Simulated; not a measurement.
# F6Ag2Cs2, a composed functional: a self-consistent calculation at fixed positions

Program: an electronic-structure code (development build), plane waves with its own PAW datasets. The cell matches entry 1509275 of the Crystallography Open Database, at 1.009 times its volume per atom.

## Input

Lengths are in Å, energies in eV and positions fractional. Keys for the starting density, mixing and convergence are left out.

```yaml
crystal:
  lattice:
    - [-3.253876, 3.253876, 4.272311]
    - [3.253876, -3.253876, 4.272311]
    - [3.253876, 3.253876, -4.272311]
  atoms:
    - { symbol: F, position: [0.73, 0.23, 0.96] }
    - { symbol: F, position: [0.23, 0.27, 0.5] }
    - { symbol: F, position: [0.27, 0.77, 0.04] }
    - { symbol: F, position: [0.77, 0.73, 0.5] }
    - { symbol: Ag, position: [0.5, 0.0, 0.5] }
    - { symbol: Ag, position: [0.0, 0.5, 0.5] }
    - { symbol: Cs, position: [0.25, 0.25, 0.0] }
    - { symbol: Cs, position: [0.75, 0.75, 0.0] }
    - { symbol: F, position: [0.75, 0.25, 0.5] }
    - { symbol: F, position: [0.25, 0.75, 0.5] }
kpoints:
  mp_grid: { grid: [4, 4, 4], shift: [0.0, 0.0, 0.0] }
magnetization:
  spin_polarized: false
scf:
  occupations: { method: fermi_dirac, width: 0.1455 }
  lower_state_search: "off"
hamiltonian:
  pseudopotentials: { kind: paw }
  xc:
    exchange: { pbe: { weight: 1.0, kappa: 0.61, mu: 0.2362 } }
    correlation: lyp
basis:
  ecutwfc: 420
```

## Result

- Free energy: -31401.4721 eV per cell, -3140.1472 eV per atom (its zero depends on the PAW datasets)
- Energy extrapolated to zero smearing: -31401.3907 eV per cell
- Valence electrons: 98
- k-points at the start of the run: 13
- Spin: not polarised

Electrons near each atom are the smooth valence density's integral over a sphere (radii in Å: F 0.96, Ag 1.40, Cs 1.40). The spheres may overlap, only waves up to 11 Å⁻¹ are summed, and the values aren't ionic charges.

| Atom | Electrons |
|---|---|
| F 1 | 6.64 |
| F 2 | 6.64 |
| F 3 | 6.64 |
| F 4 | 6.64 |
| Ag 5 | 17.94 |
| Ag 6 | 17.94 |
| Cs 7 | 6.68 |
| Cs 8 | 6.68 |
| F 9 | 6.66 |
| F 10 | 6.66 |

Long-wave Fourier components of the smooth valence density, as its integral over the cell times exp(-iG·r), in electrons:

| h k l | d, Å | Re | Im |
|---|---|---|---|
| 0 0 1 | 4.602 | -33.4 | 0.00 |
| 1 -1 0 | 4.602 | -33.4 | 0.00 |
| 1 1 -1 | 4.272 | 32.8 | 0.00 |
| 1 -1 1 | 3.254 | 22.5 | 0.00 |
| 1 -1 -1 | 3.254 | 22.5 | 0.00 |
| 0 2 -1 | 3.131 | -21.4 | 0.00 |
| 1 1 0 | 3.131 | -21.4 | 0.00 |
| 1 1 -2 | 3.131 | -21.4 | 0.00 |
| 2 0 -1 | 3.131 | -21.4 | 0.00 |
| 0 1 1 | 2.755 | 5.09 | 0.00 |
| 0 1 -2 | 2.755 | -5.09 | 0.00 |
| 1 0 1 | 2.755 | -5.09 | 0.00 |
| 1 0 -2 | 2.755 | 5.09 | 0.00 |
| 1 -2 0 | 2.755 | -5.09 | 0.00 |

This state isn't known to be the ground state.
